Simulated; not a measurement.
# YbEuAu2Sb2, r2SCAN: a self-consistent calculation at fixed positions

Program: an electronic-structure code (development build), plane waves with its own PAW datasets. The cell is a crystal's, with a point defect. It was generated, and needn't be a real material.

## Input

Lengths are in Å, energies in eV and positions fractional. Keys for the starting density, mixing and convergence are left out.

```yaml
crystal:
  lattice:
    - [4.716896, -0.059133, 0.066262]
    - [-2.409659, 3.923393, 0.015792]
    - [0.118995, 0.10145, 8.404316]
  atoms:
    - { symbol: Yb, position: [0.003145, 0.017293, 0.24006] }
    - { symbol: Eu, position: [0.988329, 0.001812, 0.746377] }
    - { symbol: Au, position: [0.351114, 0.688759, 0.049461] }
    - { symbol: Au, position: [0.66422, 0.339756, 0.543224] }
    - { symbol: Sb, position: [0.33383, 0.653966, 0.482273] }
    - { symbol: Sb, position: [0.662318, 0.333743, 0.978318] }
kpoints:
  mp_grid: { grid: [5, 5, 2], shift: [0.5, 0.0, 0.5] }
magnetization:
  spin_polarized: false
scf:
  occupations: { method: fermi_dirac, width: 0.016 }
  lower_state_search: standard
hamiltonian:
  pseudopotentials: { kind: paw }
  xc: r2scan
basis:
  ecutwfc: 500
```

## Result

- Free energy: -61909.1277 eV per cell, -10318.1879 eV per atom (its zero depends on the PAW datasets)
- Energy extrapolated to zero smearing: -61909.1226 eV per cell
- Valence electrons: 109
- k-points at the start of the run: 25
- Spin: not polarised

Electrons near each atom are the smooth valence density's integral over a sphere (radii in Å: Yb 1.40, Eu 1.40, Au 1.40, Sb 1.40). The spheres may overlap, only waves up to 11 Å⁻¹ are summed, and the values aren't ionic charges.

| Atom | Electrons |
|---|---|
| Yb 1 | 21.98 |
| Eu 2 | 14.71 |
| Au 3 | 17.99 |
| Au 4 | 17.98 |
| Sb 5 | 13.24 |
| Sb 6 | 13.27 |

Long-wave Fourier components of the smooth valence density, as its integral over the cell times exp(-iG·r), in electrons:

| h k l | d, Å | Re | Im |
|---|---|---|---|
| 0 0 1 | 8.400 | 0.81 | -7.33 |
| 0 0 2 | 4.200 | 14.8 | -13.7 |
| 1 -1 0 | 4.080 | 6.87 | 2.39 |
| 1 0 0 | 3.986 | 3.64 | 1.15 |
| 0 1 0 | 3.892 | 5.87 | -1.45 |
| 1 -1 1 | 3.687 | 9.42 | -1.97 |
| 1 0 1 | 3.654 | -10.2 | -10.7 |
| 1 -1 -1 | 3.653 | -10.3 | 11.2 |
| 0 1 1 | 3.566 | 10.8 | -1.62 |
| 1 0 -1 | 3.551 | 9.49 | 2.42 |
| 0 1 -1 | 3.498 | -3.47 | 12.9 |
| 1 0 2 | 2.946 | -45.6 | 2.70 |
| 1 -1 2 | 2.944 | -41.5 | -1.00 |
| 1 -1 -2 | 2.910 | -43.0 | -4.47 |

This state isn't known to be the ground state.
